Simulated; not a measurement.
# Y6Ni2Co2, r2SCAN: a self-consistent calculation at fixed positions

Program: an electronic-structure code (development build), plane waves with its own PAW datasets. The cell is a known structure type with other elements put in, at an estimated volume. It was generated, and needn't be a real material.

## Input

Lengths are in Å, energies in eV and positions fractional. Keys for the starting density, mixing and convergence are left out.

```yaml
crystal:
  lattice:
    - [0.0, 3.75844, 0.0]
    - [6.60966, -1.87922, 0.0]
    - [3.07312, 0.0, -8.885184]
  atoms:
    - { symbol: "Y", position: [0.36691, 0.73382, 0.99913] }
    - { symbol: "Y", position: [0.63309, 0.26618, 0.00087] }
    - { symbol: "Y", position: [0.36179, 0.72358, 0.37397] }
    - { symbol: "Y", position: [0.63821, 0.27642, 0.62603] }
    - { symbol: "Y", position: [0.10373, 0.20746, 0.3227] }
    - { symbol: "Y", position: [0.89627, 0.79254, 0.6773] }
    - { symbol: Ni, position: [0.0354, 0.0708, 0.8575] }
    - { symbol: Ni, position: [0.9646, 0.9292, 0.1425] }
    - { symbol: Co, position: [0.2378, 0.4756, 0.7629] }
    - { symbol: Co, position: [0.7622, 0.5244, 0.2371] }
kpoints:
  mp_grid: { grid: [5, 3, 2], shift: [0.0, 0.0, 0.5] }
magnetization:
  spin_polarized: false
scf:
  occupations: { method: gaussian, width: 0.0468 }
  lower_state_search: "off"
hamiltonian:
  pseudopotentials: { kind: paw }
  xc: r2scan
basis:
  ecutwfc: 500
```

## Result

- Free energy: -45113.5248 eV per cell, -4511.3525 eV per atom (its zero depends on the PAW datasets)
- Energy extrapolated to zero smearing: -45113.5211 eV per cell
- Valence electrons: 136
- k-points at the start of the run: 15
- Spin: not polarised

Electrons near each atom are the smooth valence density's integral over a sphere (radii in Å: Y 1.40, Ni 1.38, Co 1.39). The spheres may overlap, only waves up to 11 Å⁻¹ are summed, and the values aren't ionic charges.

| Atom | Electrons |
|---|---|
| Y 1 | 8.88 |
| Y 2 | 8.88 |
| Y 3 | 8.87 |
| Y 4 | 8.87 |
| Y 5 | 8.96 |
| Y 6 | 8.96 |
| Ni 7 | 17.73 |
| Ni 8 | 17.73 |
| Co 9 | 16.68 |
| Co 10 | 16.68 |

Long-wave Fourier components of the smooth valence density, as its integral over the cell times exp(-iG·r), in electrons:

| h k l | d, Å | Re | Im |
|---|---|---|---|
| 0 0 1 | 8.885 | 21.6 | 0.00 |
| 0 1 0 | 6.247 | -0.99 | 0.00 |
| 0 1 1 | 6.141 | 27.6 | 0.00 |
| 0 1 -1 | 4.469 | 1.42 | 0.00 |
| 0 0 2 | 4.443 | -30.5 | 0.00 |
| 0 1 2 | 4.354 | 29.2 | 0.00 |
| 1 0 0 | 3.599 | 24.3 | 0.00 |
| 1 -1 0 | 3.599 | 24.3 | 0.00 |
| 1 0 1 | 3.451 | 29.8 | 0.00 |
| 1 -1 -1 | 3.451 | 29.8 | 0.00 |
| 0 2 1 | 3.304 | 15.4 | 0.00 |
| 1 0 -1 | 3.232 | -7.71 | 0.00 |
| 1 -1 1 | 3.232 | -7.71 | 0.00 |
| 0 1 -2 | 3.165 | 7.21 | 0.00 |

This state isn't known to be the ground state.
